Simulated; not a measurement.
# Ba2Ti2O6, r2SCAN +U: a self-consistent calculation at fixed positions

Program: an electronic-structure code (development build), plane waves with its own PAW datasets. The cell matches entry 9014179 of the Crystallography Open Database, at 1.030 times its volume per atom.

## Input

Lengths are in Å, energies in eV and positions fractional. Keys for the starting density, mixing and convergence are left out.

```yaml
crystal:
  lattice:
    - [4.05568062, 4.04479538, 0.0]
    - [0.02175028, 4.05564023, 4.04477519]
    - [4.05568062, 0.01084485, 4.04477519]
  atoms:
    - { symbol: Ba, position: [0.0, 0.0, 0.0] }
    - { symbol: Ba, position: [0.5, 0.5, 0.5] }
    - { symbol: Ti, position: [0.2432, 0.2432, 0.2432] }
    - { symbol: Ti, position: [0.7432, 0.7432, 0.7432] }
    - { symbol: O, position: [0.00025, 0.50905, 0.50905] }
    - { symbol: O, position: [0.50025, 0.00905, 0.00905] }
    - { symbol: O, position: [0.00905, 0.50025, 0.00905] }
    - { symbol: O, position: [0.50905, 0.00025, 0.50905] }
    - { symbol: O, position: [0.00905, 0.00905, 0.50025] }
    - { symbol: O, position: [0.50905, 0.50905, 0.00025] }
kpoints:
  mp_grid: { grid: [4, 4, 4], shift: [0.5, 0.5, 0.5] }
magnetization:
  spin_polarized: true
scf:
  occupations: { method: methfessel_paxton, width: 0.0387 }
hamiltonian:
  pseudopotentials: { kind: paw }
  xc: r2scan
  hubbard:
    projectors: all-electron-ortho-atomic
    sites: [{ species: Ti, l: d, u_eff: 5.26 }]
basis:
  ecutwfc: 500
```

## Result

- Free energy: -20358.7866 eV per cell, -2035.8787 eV per atom (its zero depends on the PAW datasets)
- Energy extrapolated to zero smearing: -20358.7866 eV per cell
- Valence electrons: 80
- k-points at the start of the run: 10
- Spin: collinear, with every site's spin moment under 0.01 μB

Electrons near each atom are the smooth valence density's integral over a sphere (radii in Å: Ba 1.40, Ti 1.40, O 0.95). The spheres may overlap, only waves up to 11 Å⁻¹ are summed, and the values aren't ionic charges.

| Atom | Electrons |
|---|---|
| Ba 1 | 7.42 |
| Ba 2 | 7.42 |
| Ti 3 | 11.57 |
| Ti 4 | 11.57 |
| O 5 | 5.76 |
| O 6 | 5.76 |
| O 7 | 5.76 |
| O 8 | 5.76 |
| O 9 | 5.76 |
| O 10 | 5.76 |

Long-wave Fourier components of the smooth valence density, as its integral over the cell times exp(-iG·r), in electrons:

| h k l | d, Å | Re | Im |
|---|---|---|---|
| 0 1 1 | 4.045 | -16.9 | -1.47 |
| 1 0 1 | 4.045 | -16.9 | -1.47 |
| 1 1 0 | 4.045 | -16.9 | -1.47 |
| 1 1 2 | 2.864 | 11.0 | 4.42 |
| 1 2 1 | 2.864 | 11.0 | 4.42 |
| 2 1 1 | 2.864 | 11.0 | 4.42 |
| 0 1 -1 | 2.856 | 10.9 | 0.00 |
| 1 0 -1 | 2.856 | 10.9 | 0.00 |
| 1 -1 0 | 2.856 | 10.9 | 0.00 |
| 2 2 2 | 2.341 | 14.5 | -8.12 |
| 0 0 2 | 2.333 | 14.6 | -2.71 |
| 2 0 0 | 2.333 | 14.6 | -2.71 |
| 0 2 0 | 2.333 | 14.6 | -2.71 |
| 0 2 2 | 2.022 | 29.8 | -1.28 |

This state isn't known to be the ground state.
